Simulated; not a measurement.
# PrO2, a composed functional: a self-consistent calculation at fixed positions

Program: an electronic-structure code (development build), plane waves with its own PAW datasets. The cell matches entry 1541458 of the Crystallography Open Database, at 0.964 times its volume per atom.

## Input

Lengths are in Å, energies in eV and positions fractional. Keys for the starting density, mixing and convergence are left out.

```yaml
crystal:
  lattice:
    - [0.0, 2.664059, 2.664059]
    - [2.664059, 0.0, 2.664059]
    - [2.664059, 2.664059, 0.0]
  atoms:
    - { symbol: Pr, position: [0.0, 0.0, 0.0], spin: 2.0 }
    - { symbol: O, position: [0.25, 0.25, 0.25] }
    - { symbol: O, position: [0.75, 0.75, 0.75] }
kpoints:
  mp_grid: { grid: [6, 6, 6], shift: [0, 0, 0] }
magnetization:
  spin_polarized: true
scf:
  occupations: { method: fermi_dirac }
hamiltonian:
  pseudopotentials: { kind: paw }
  xc: { preset: r2scan0, exx: 0.362 }
basis:
  ecutwfc: 500
```

## Result

- Free energy: -8087.0724 eV per cell, -2695.6908 eV per atom (its zero depends on the PAW datasets)
- Energy extrapolated to zero smearing: -8087.0724 eV per cell
- Valence electrons: 25
- k-points at the start of the run: 16
- Spin: collinear
- Total spin moment of the cell: about 1.0 μB

Electrons near each atom are the smooth valence density's integral over a sphere (radii in Å: Pr 1.40, O 0.95). The spheres may overlap, only waves up to 11 Å⁻¹ are summed, and the values aren't ionic charges. The spin moments are the program's own, from other spheres that don't overlap.

| Atom | Electrons | Spin moment, μB |
|---|---|---|
| Pr 1 | 10.38 | 1.01 |
| O 2 | 5.81 | -0.03 |
| O 3 | 5.81 | -0.03 |

Long-wave Fourier components of the smooth valence density, as its integral over the cell times exp(-iG·r), in electrons:

| h k l | d, Å | Re | Im |
|---|---|---|---|
| 0 0 1 | 3.076 | 5.61 | 0.00 |
| 0 1 0 | 3.076 | 5.61 | 0.00 |
| 1 0 0 | 3.076 | 5.61 | 0.00 |
| 1 1 1 | 3.076 | 5.61 | 0.00 |
| 0 1 1 | 2.664 | -4.03 | 0.00 |
| 1 0 1 | 2.664 | -4.03 | 0.00 |
| 1 1 0 | 2.664 | -4.05 | 0.00 |
| 1 2 1 | 1.884 | 7.37 | 0.00 |
| 2 1 1 | 1.884 | 7.37 | 0.00 |
| 0 1 -1 | 1.884 | 7.37 | 0.00 |
| 1 0 -1 | 1.884 | 7.37 | 0.00 |
| 1 1 2 | 1.884 | 7.34 | 0.00 |
| 1 -1 0 | 1.884 | 7.34 | 0.00 |
| 1 1 -1 | 1.607 | 0.71 | 0.00 |

This state isn't known to be the ground state. A hybrid can settle in a wrong state on a partly filled d or f shell, so these values are doubtful.
